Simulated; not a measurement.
# Cd2H4O4, PBE: a self-consistent calculation at fixed positions

Program: an electronic-structure code (development build), plane waves with its own PAW datasets. The cell comes from a database entry, at a slightly scaled volume.

## Input

Lengths are in Å, energies in eV and positions fractional. Keys for the starting density, mixing and convergence are left out.

```yaml
crystal:
  lattice:
    - [-0.090864, 0.0, 3.424071]
    - [5.699407, 0.0, 0.0]
    - [2.804271, 5.143453, 1.712036]
  atoms:
    - { symbol: Cd, position: [0.84746, 0.84746, 0.30508] }
    - { symbol: Cd, position: [0.15254, 0.15254, 0.69492] }
    - { symbol: H, position: [0.162532, 0.675914, 0.67609] }
    - { symbol: H, position: [0.838622, 0.352004, 0.32391] }
    - { symbol: H, position: [0.832, 0.5, 0.0] }
    - { symbol: O, position: [0.489, 0.115, 0.0] }
    - { symbol: O, position: [0.2154, 0.5994, 0.5592] }
    - { symbol: O, position: [0.7746, 0.1586, 0.4408] }
    - { symbol: H, position: [0.25, 0.666, 0.0] }
    - { symbol: O, position: [0.942, 0.687, 0.0] }
kpoints:
  mp_grid: { grid: [6, 4, 4], shift: [0.0, 0.0, 0.5] }
magnetization:
  spin_polarized: false
scf:
  occupations: { method: fermi_dirac }
  lower_state_search: "off"
hamiltonian:
  pseudopotentials: { kind: paw }
  xc: pbe
basis:
  ecutwfc: 420
```

## Result

- Free energy: -18840.0178 eV per cell, -1884.0018 eV per atom (its zero depends on the PAW datasets)
- Energy extrapolated to zero smearing: -18840.0134 eV per cell
- Valence electrons: 68
- k-points at the start of the run: 48
- Spin: not polarised

Electrons near each atom are the smooth valence density's integral over a sphere (radii in Å: Cd 1.40, H 0.66, O 0.95). The spheres may overlap, only waves up to 11 Å⁻¹ are summed, and the values aren't ionic charges.

| Atom | Electrons |
|---|---|
| Cd 1 | 18.71 |
| Cd 2 | 18.71 |
| H 3 | 1.05 |
| H 4 | 1.05 |
| H 5 | 0.72 |
| O 6 | 5.49 |
| O 7 | 5.82 |
| O 8 | 5.82 |
| H 9 | 0.83 |
| O 10 | 5.81 |

Long-wave Fourier components of the smooth valence density, as its integral over the cell times exp(-iG·r), in electrons:

| h k l | d, Å | Re | Im |
|---|---|---|---|
| 0 0 1 | 5.144 | -10.1 | 0.00 |
| 0 1 0 | 4.984 | 18.3 | 0.47 |
| 0 1 1 | 4.984 | 18.3 | 0.47 |
| 1 0 0 | 3.249 | 18.5 | 1.32 |
| 1 0 1 | 3.249 | 18.5 | 1.32 |
| 1 -1 0 | 2.970 | 15.0 | -1.99 |
| 0 1 2 | 2.938 | -20.3 | 4.72 |
| 0 1 -1 | 2.938 | -20.3 | 4.72 |
| 1 1 1 | 2.901 | 12.7 | -0.41 |
| 0 2 1 | 2.849 | 25.2 | 0.97 |
| 1 -1 1 | 2.572 | -5.69 | -11.9 |
| 1 -1 -1 | 2.572 | -5.69 | -11.9 |
| 0 0 2 | 2.572 | -4.41 | 0.00 |
| 1 1 0 | 2.527 | -8.19 | 10.3 |

This state isn't known to be the ground state.
